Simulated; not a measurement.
# B8Mo2Th2, a composed functional: a self-consistent calculation at fixed positions

Program: an electronic-structure code (development build), plane waves with its own PAW datasets. The cell is strained, with displaced atoms. It was generated, and needn't be a real material.

## Input

Lengths are in Å, energies in eV and positions fractional. Keys for the starting density, mixing and convergence are left out.

```yaml
crystal:
  lattice:
    - [3.927388, 4.875958, -0.082607]
    - [3.903092, -4.857138, -0.132632]
    - [0.108497, -0.019532, -3.829788]
  atoms:
    - { symbol: B, position: [0.414886, 0.383646, 0.4944] }
    - { symbol: B, position: [0.607675, 0.626472, 0.476787] }
    - { symbol: Mo, position: [0.175719, 0.178004, 0.97281] }
    - { symbol: Mo, position: [0.801885, 0.805991, 0.987796] }
    - { symbol: B, position: [0.075225, 0.893949, 0.504362] }
    - { symbol: B, position: [0.926957, 0.080648, 0.493476] }
    - { symbol: B, position: [0.424867, 0.114319, 0.49294] }
    - { symbol: B, position: [0.583011, 0.910941, 0.516031] }
    - { symbol: B, position: [0.051363, 0.378567, 0.525877] }
    - { symbol: B, position: [0.892926, 0.622823, 0.49935] }
    - { symbol: Th, position: [0.292019, 0.689643, 0.988692] }
    - { symbol: Th, position: [0.72787, 0.323878, 0.999404] }
kpoints:
  mp_grid: { grid: [3, 3, 5], shift: [0.0, 0.0, 0.0] }
magnetization:
  spin_polarized: false
scf:
  occupations: { method: tetrahedron }
  lower_state_search: "off"
hamiltonian:
  pseudopotentials: { kind: paw }
  xc: { exchange: b88, correlation: none }
basis:
  ecutwfc: 420
```

## Result

- Free energy: -37300.9725 eV per cell, -3108.4144 eV per atom (its zero depends on the PAW datasets)
- Valence electrons: 76
- k-points at the start of the run: 23
- Spin: not polarised

Electrons near each atom are the smooth valence density's integral over a sphere (radii in Å: B 1.15, Mo 1.40, Th 1.40). The spheres may overlap, only waves up to 11 Å⁻¹ are summed, and the values aren't ionic charges.

| Atom | Electrons |
|---|---|
| B 1 | 3.15 |
| B 2 | 3.31 |
| Mo 3 | 12.70 |
| Mo 4 | 12.87 |
| B 5 | 3.15 |
| B 6 | 3.16 |
| B 7 | 3.04 |
| B 8 | 3.00 |
| B 9 | 2.93 |
| B 10 | 3.16 |
| Th 11 | 8.67 |
| Th 12 | 8.74 |

Long-wave Fourier components of the smooth valence density, as its integral over the cell times exp(-iG·r), in electrons:

| h k l | d, Å | Re | Im |
|---|---|---|---|
| 1 0 0 | 6.112 | 5.94 | 2.05 |
| 0 1 0 | 6.081 | 2.97 | 0.92 |
| 1 -1 0 | 4.866 | 13.1 | -0.05 |
| 1 1 0 | 3.911 | -4.77 | -2.93 |
| 0 0 1 | 3.825 | 15.5 | 2.88 |
| 0 1 1 | 3.313 | 2.68 | 1.30 |
| 1 0 1 | 3.298 | 5.61 | 1.14 |
| 1 0 -1 | 3.190 | 3.29 | -1.18 |
| 0 1 -1 | 3.167 | 1.71 | -0.35 |
| 2 0 0 | 3.056 | -12.2 | -0.32 |
| 0 2 0 | 3.040 | -13.8 | -0.58 |
| 1 -1 -1 | 3.023 | 7.43 | -0.31 |
| 2 -1 0 | 3.002 | 9.39 | 0.53 |
| 1 -1 1 | 2.992 | 6.40 | 2.19 |

This state isn't known to be the ground state.
